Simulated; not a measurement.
# Am2Sb2, PBEsol +U: a self-consistent calculation at fixed positions

Program: an electronic-structure code (development build), plane waves with its own PAW datasets. The cell is a known structure type with other elements put in, at an estimated volume. It was generated, and needn't be a real material.

## Input

Lengths are in Å, energies in eV and positions fractional. Keys for the starting density, mixing and convergence are left out.

```yaml
crystal:
  lattice:
    - [6.26596256, 3.13298128, 3.13298128]
    - [3.13298128, 6.26596256, 3.13298128]
    - [3.13298128, 3.13298128, 6.26596256]
  atoms:
    - { symbol: Am, position: [0.0, 0.0, 0.0], spin: 6.0 }
    - { symbol: Am, position: [0.5, 0.5, 0.5], spin: -6.0 }
    - { symbol: Sb, position: [0.25, 0.25, 0.25] }
    - { symbol: Sb, position: [0.75, 0.75, 0.75] }
kpoints:
  mp_grid: { grid: [5, 5, 5], shift: [0.0, 0.0, 0.0] }
magnetization:
  spin_polarized: true
scf:
  occupations: { method: fermi_dirac }
hamiltonian:
  pseudopotentials: { kind: paw }
  xc: pbesol
  hubbard:
    projectors: all-electron-ortho-atomic
    sites: [{ species: Am, l: f, u_eff: 5.68 }]
basis:
  ecutwfc: 420
```

## Result

- Free energy: -43654.3423 eV per cell, -10913.5856 eV per atom (its zero depends on the PAW datasets)
- Energy extrapolated to zero smearing: -43654.2985 eV per cell
- Valence electrons: 64
- k-points at the start of the run: 19
- Spin: collinear
- Total spin moment of the cell: about 0.0 μB

Electrons near each atom are the smooth valence density's integral over a sphere (radii in Å: Am 1.40, Sb 1.40). The spheres may overlap, only waves up to 11 Å⁻¹ are summed, and the values aren't ionic charges. The spin moments are the program's own, from other spheres that don't overlap.

| Atom | Electrons | Spin moment, μB |
|---|---|---|
| Am 1 | 14.53 | 6.59 |
| Am 2 | 14.53 | -6.59 |
| Sb 3 | 13.24 | 0.00 |
| Sb 4 | 13.24 | 0.00 |

Long-wave Fourier components of the smooth valence density, as the integral over the cell of the density times exp(-iG·r), in electrons:

| h k l | d, Å | Re | Im |
|---|---|---|---|
| 0 1 1 | 3.618 | 0.44 | 0.00 |
| 1 0 1 | 3.618 | 0.44 | 0.00 |
| 1 1 0 | 3.618 | 0.44 | 0.00 |
| 2 2 2 | 3.618 | 0.44 | 0.00 |
| 1 1 2 | 3.133 | 36.7 | 0.00 |
| 1 2 1 | 3.133 | 36.7 | 0.00 |
| 2 1 1 | 3.133 | 36.7 | 0.00 |
| 0 1 -1 | 2.215 | 24.7 | 0.00 |
| 1 0 -1 | 2.215 | 24.7 | 0.00 |
| 1 -1 0 | 2.215 | 24.7 | 0.00 |
| 2 3 3 | 2.215 | 24.7 | 0.00 |
| 3 2 3 | 2.215 | 24.7 | 0.00 |
| 3 3 2 | 2.215 | 24.7 | 0.00 |
| 0 0 2 | 1.889 | -2.35 | 0.00 |

This state isn't known to be the ground state. An open f shell has many self-consistent states, and a run often ends in a higher one.
